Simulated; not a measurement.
# F6PdZn, PBE: a self-consistent calculation at fixed positions

Program: an electronic-structure code (development build), plane waves with its own PAW datasets. The cell matches entry 1537400 of the Crystallography Open Database, at 1.026 times its volume per atom.

## Input

Lengths are in Å, energies in eV and positions fractional. Keys for the starting density, mixing and convergence are left out.

```yaml
crystal:
  lattice:
    - [2.496332, 4.323769, 0.0]
    - [-2.496332, 4.323769, 0.0]
    - [0.0, -2.882512, 4.602662]
  atoms:
    - { symbol: F, position: [0.244, 0.624, 0.775] }
    - { symbol: F, position: [0.907, 0.244, 0.775] }
    - { symbol: F, position: [0.624, 0.907, 0.775] }
    - { symbol: F, position: [0.756, 0.376, 0.225] }
    - { symbol: F, position: [0.093, 0.756, 0.225] }
    - { symbol: F, position: [0.376, 0.093, 0.225] }
    - { symbol: Pd, position: [0.0, 0.0, 0.0] }
    - { symbol: Zn, position: [0.5, 0.5, 0.5] }
kpoints:
  mp_grid: { grid: [4, 4, 4], shift: [0.0, 0.0, 0.5] }
magnetization:
  spin_polarized: false
scf:
  occupations: { method: fermi_dirac }
  lower_state_search: "off"
hamiltonian:
  pseudopotentials: { kind: paw }
  xc: pbe
basis:
  ecutwfc: 420
```

## Result

- Free energy: -15138.3140 eV per cell, -1892.2893 eV per atom (its zero depends on the PAW datasets)
- Energy extrapolated to zero smearing: -15138.3140 eV per cell
- Valence electrons: 72
- k-points at the start of the run: 12
- Spin: not polarised

Electrons near each atom are the smooth valence density's integral over a sphere (radii in Å: F 0.96, Pd 1.40, Zn 1.40). The spheres may overlap, only waves up to 11 Å⁻¹ are summed, and the values aren't ionic charges.

| Atom | Electrons |
|---|---|
| F 1 | 6.73 |
| F 2 | 6.73 |
| F 3 | 6.73 |
| F 4 | 6.73 |
| F 5 | 6.73 |
| F 6 | 6.73 |
| Pd 7 | 18.64 |
| Zn 8 | 11.18 |

Long-wave Fourier components of the smooth valence density, as its integral over the cell times exp(-iG·r), in electrons:

| h k l | d, Å | Re | Im |
|---|---|---|---|
| 0 0 1 | 4.603 | 10.4 | 0.00 |
| 1 0 0 | 4.126 | 6.14 | 0.00 |
| 1 1 -1 | 4.126 | 6.14 | 0.00 |
| 0 1 0 | 4.126 | 6.14 | 0.00 |
| 1 0 -1 | 3.664 | 25.2 | 0.00 |
| 1 1 0 | 3.664 | 25.2 | 0.00 |
| 0 1 -1 | 3.664 | 25.2 | 0.00 |
| 1 0 1 | 2.698 | 15.9 | 0.00 |
| 0 1 1 | 2.698 | 15.9 | 0.00 |
| 1 1 -2 | 2.698 | 15.9 | 0.00 |
| 1 -1 0 | 2.496 | 3.15 | 0.00 |
| 2 1 -1 | 2.496 | 3.15 | 0.00 |
| 1 2 -1 | 2.496 | 3.15 | 0.00 |
| 1 0 -2 | 2.327 | 1.01 | 0.00 |

This state isn't known to be the ground state.
